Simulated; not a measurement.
# Cl12Ir4, PBEsol: a self-consistent calculation at fixed positions

Program: an electronic-structure code (development build), plane waves with its own PAW datasets. The cell is strained, with displaced atoms. It was generated, and needn't be a real material.

## Input

Lengths are in Å, energies in eV and positions fractional. Keys for the starting density, mixing and convergence are left out.

```yaml
crystal:
  lattice:
    - [-3.327906, 4.835623, -0.113493]
    - [3.320258, -0.246287, 10.125629]
    - [3.39278, 4.881584, -0.140254]
  atoms:
    - { symbol: Cl, position: [0.237373, 0.041141, 0.49844] }
    - { symbol: Cl, position: [0.75044, 0.05561, 0.045001] }
    - { symbol: Cl, position: [0.003362, 0.448688, 0.767192] }
    - { symbol: Cl, position: [0.424445, 0.435931, 0.328346] }
    - { symbol: Cl, position: [0.684444, 0.915696, 0.603764] }
    - { symbol: Cl, position: [0.197068, 0.92533, 0.079736] }
    - { symbol: Cl, position: [0.024766, 0.571521, 0.215643] }
    - { symbol: Cl, position: [0.547655, 0.570316, 0.717291] }
    - { symbol: Ir, position: [0.053901, 0.084056, 0.198967] }
    - { symbol: Ir, position: [0.19949, 0.453578, 0.998436] }
    - { symbol: Ir, position: [0.987214, 0.91469, 0.774987] }
    - { symbol: Ir, position: [0.762964, 0.598435, 0.919195] }
    - { symbol: Cl, position: [0.353106, 0.264042, 0.871107] }
    - { symbol: Cl, position: [0.842717, 0.241393, 0.378612] }
    - { symbol: Cl, position: [0.671019, 0.733326, 0.059146] }
    - { symbol: Cl, position: [0.060148, 0.738326, 0.657246] }
kpoints:
  mp_grid: { grid: [4, 2, 4], shift: [0.5, 0.5, 0.0] }
magnetization:
  spin_polarized: false
scf:
  occupations: { method: fermi_dirac }
  lower_state_search: "off"
hamiltonian:
  pseudopotentials: { kind: paw }
  xc: pbesol
basis:
  ecutwfc: 420
```

## Result

- Free energy: -59921.4099 eV per cell, -3745.0881 eV per atom (its zero depends on the PAW datasets)
- Energy extrapolated to zero smearing: -59921.3836 eV per cell
- Valence electrons: 152
- k-points at the start of the run: 16
- Spin: not polarised

Electrons near each atom are the smooth valence density's integral over a sphere (radii in Å: Cl 1.28, Ir 1.40). The spheres may overlap, only waves up to 11 Å⁻¹ are summed, and the values aren't ionic charges.

| Atom | Electrons |
|---|---|
| Cl 1 | 7.04 |
| Cl 2 | 6.27 |
| Cl 3 | 6.54 |
| Cl 4 | 6.14 |
| Cl 5 | 6.19 |
| Cl 6 | 6.40 |
| Cl 7 | 6.46 |
| Cl 8 | 6.82 |
| Ir 9 | 16.18 |
| Ir 10 | 16.58 |
| Ir 11 | 16.85 |
| Ir 12 | 17.43 |
| Cl 13 | 6.20 |
| Cl 14 | 6.15 |
| Cl 15 | 7.25 |
| Cl 16 | 6.83 |

Long-wave Fourier components of the smooth valence density, as its integral over the cell times exp(-iG·r), in electrons:

| h k l | d, Å | Re | Im |
|---|---|---|---|
| 0 1 0 | 10.128 | -2.21 | 7.99 |
| 0 0 1 | 5.412 | 33.3 | 9.91 |
| 1 -1 0 | 5.332 | 36.4 | -2.52 |
| 0 1 1 | 5.312 | -37.9 | -2.82 |
| 1 0 0 | 5.269 | 35.6 | -1.81 |
| 0 2 0 | 5.064 | 37.4 | -5.20 |
| 1 0 1 | 4.853 | -0.92 | -0.50 |
| 1 -1 1 | 4.469 | 27.5 | 10.4 |
| 0 1 -1 | 4.370 | 4.24 | 11.3 |
| 1 -2 0 | 4.311 | -3.61 | -12.5 |
| 1 1 1 | 4.290 | -27.4 | -6.88 |
| 0 2 1 | 4.218 | -3.49 | -7.06 |
| 1 1 0 | 4.212 | -0.33 | 2.21 |
| 1 -2 1 | 3.600 | 4.87 | -8.55 |

This state isn't known to be the ground state.
